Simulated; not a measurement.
# HgOs, PBE0: a self-consistent calculation at fixed positions

Program: an electronic-structure code (development build), plane waves with its own PAW datasets. The cell is a known structure type with other elements put in, then strained and with its atoms displaced. It was generated, and needn't be a real material.

## Input

Lengths are in Å, energies in eV and positions fractional. Keys for the starting density, mixing and convergence are left out.

```yaml
crystal:
  lattice:
    - [2.951601, 0.02197, 0.016228]
    - [0.02197, 2.970927, 0.003422]
    - [0.019854, 0.004186, 3.561905]
  atoms:
    - { symbol: Hg, position: [0.014199, 0.027287, 0.987725] }
    - { symbol: Os, position: [0.596885, 0.389278, 0.606892] }
kpoints:
  mp_grid: { grid: [4, 4, 4], shift: [0, 0, 0] }
magnetization:
  spin_polarized: false
scf:
  occupations: { method: cold, width: 0.0135 }
hamiltonian:
  pseudopotentials: { kind: paw }
  xc: pbe0
basis:
  ecutwfc: 420
```

## Result

The hybrid ran on the mesh above. Its free energy and density were then corrected to a 6×6×5 mesh, by adding the change that a PBE run showed between the two meshes.

- Free energy: -25190.4087 eV per cell, -12595.2043 eV per atom (its zero depends on the PAW datasets)
- Valence electrons: 36
- k-points at the start of the run: 36
- Spin: not polarised

Electrons near each atom are the smooth valence density's integral over a sphere (radii in Å: Hg 1.40, Os 1.40). The spheres may overlap, only waves up to 11 Å⁻¹ are summed, and the values aren't ionic charges.

| Atom | Electrons |
|---|---|
| Hg 1 | 19.54 |
| Os 2 | 15.46 |

Long-wave Fourier components of the smooth valence density, as its integral over the cell times exp(-iG·r), in electrons:

| h k l | d, Å | Re | Im |
|---|---|---|---|
| 0 0 1 | 3.562 | 5.74 | 7.75 |
| 0 1 0 | 2.971 | 5.29 | -7.93 |
| 1 0 0 | 2.951 | 4.89 | 4.06 |
| 1 0 1 | 2.285 | 11.2 | -6.29 |
| 0 1 1 | 2.284 | 15.6 | -0.75 |
| 0 1 -1 | 2.279 | 10.3 | 3.97 |
| 1 0 -1 | 2.260 | 15.4 | -1.12 |
| 1 1 0 | 2.109 | 13.7 | -1.67 |
| 1 -1 0 | 2.078 | 9.59 | -4.58 |
| 1 1 1 | 1.823 | 2.94 | 1.18 |
| 1 1 -1 | 1.808 | 3.12 | -5.05 |
| 1 -1 1 | 1.800 | 8.01 | 4.82 |
| 1 -1 -1 | 1.790 | 3.08 | 2.46 |
| 0 0 2 | 1.781 | 7.11 | -2.96 |

This state isn't known to be the ground state.
